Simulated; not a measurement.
# Pt4P7, r2SCAN: a self-consistent calculation at fixed positions

Program: an electronic-structure code (development build), plane waves with its own PAW datasets. The cell is a crystal's, with a point defect. It was generated, and needn't be a real material. It carries a charge of +2 e.

## Input

Lengths are in Å, energies in eV and positions fractional. Keys for the starting density, mixing and convergence are left out.

```yaml
crystal:
  lattice:
    - [6.110335, -0.281409, -0.108955]
    - [-0.281409, 5.533218, 0.030689]
    - [-0.108955, 0.030689, 5.707292]
  atoms:
    - { symbol: Pt, position: [0.977441, 0.00098, 0.008607] }
    - { symbol: Pt, position: [0.514804, 0.976422, 0.520329] }
    - { symbol: Pt, position: [0.508485, 0.506597, 0.984236] }
    - { symbol: Pt, position: [0.000135, 0.489899, 0.501446] }
    - { symbol: P, position: [0.380648, 0.387222, 0.395934] }
    - { symbol: P, position: [0.129077, 0.608272, 0.86438] }
    - { symbol: P, position: [0.878998, 0.104985, 0.6164] }
    - { symbol: P, position: [0.607721, 0.867792, 0.117365] }
    - { symbol: P, position: [0.860614, 0.367953, 0.10864] }
    - { symbol: P, position: [0.115946, 0.905863, 0.383018] }
    - { symbol: P, position: [0.363713, 0.114366, 0.888917] }
kpoints:
  mp_grid: { grid: [3, 3, 3], shift: [0.5, 0.0, 0.5] }
magnetization:
  spin_polarized: false
scf:
  occupations: { method: cold, width: 0.0246 }
  lower_state_search: "off"
hamiltonian:
  pseudopotentials: { kind: paw }
  xc: r2scan
total_charge: 2
basis:
  ecutwfc: 500
```

## Result

- Free energy: -55488.3451 eV per cell, -5044.3950 eV per atom (its zero depends on the PAW datasets)
- Energy extrapolated to zero smearing: -55488.3452 eV per cell
- Valence electrons: 105
- k-points at the start of the run: 14
- Spin: not polarised

Electrons near each atom are the smooth valence density's integral over a sphere (radii in Å: Pt 1.40, P 1.39). The spheres may overlap, only waves up to 11 Å⁻¹ are summed, and the values aren't ionic charges.

| Atom | Electrons |
|---|---|
| Pt 1 | 17.26 |
| Pt 2 | 16.97 |
| Pt 3 | 17.20 |
| Pt 4 | 17.19 |
| P 5 | 3.95 |
| P 6 | 4.51 |
| P 7 | 4.84 |
| P 8 | 4.79 |
| P 9 | 4.59 |
| P 10 | 4.59 |
| P 11 | 4.53 |

Long-wave Fourier components of the smooth valence density, as the integral over the cell of the density times exp(-iG·r), in electrons:

| h k l | d, Å | Re | Im |
|---|---|---|---|
| 1 0 0 | 6.085 | 2.43 | 1.73 |
| 0 0 1 | 5.704 | 2.51 | 0.91 |
| 0 1 0 | 5.514 | 2.99 | -0.80 |
| 1 -1 0 | 4.297 | -1.77 | 6.54 |
| 1 0 -1 | 4.239 | -3.83 | 4.74 |
| 1 0 1 | 4.089 | -0.50 | 0.94 |
| 0 1 1 | 3.981 | -0.56 | 0.86 |
| 0 1 -1 | 3.948 | -2.08 | 0.22 |
| 1 1 0 | 3.903 | 0.28 | 0.73 |
| 1 -1 -1 | 3.486 | 43.0 | 0.63 |
| 1 -1 1 | 3.381 | 41.3 | -4.65 |
| 1 1 -1 | 3.248 | 41.6 | 1.11 |
| 1 1 1 | 3.196 | 37.8 | -1.74 |
| 2 0 0 | 3.042 | 43.4 | 1.45 |

This state isn't known to be the ground state.
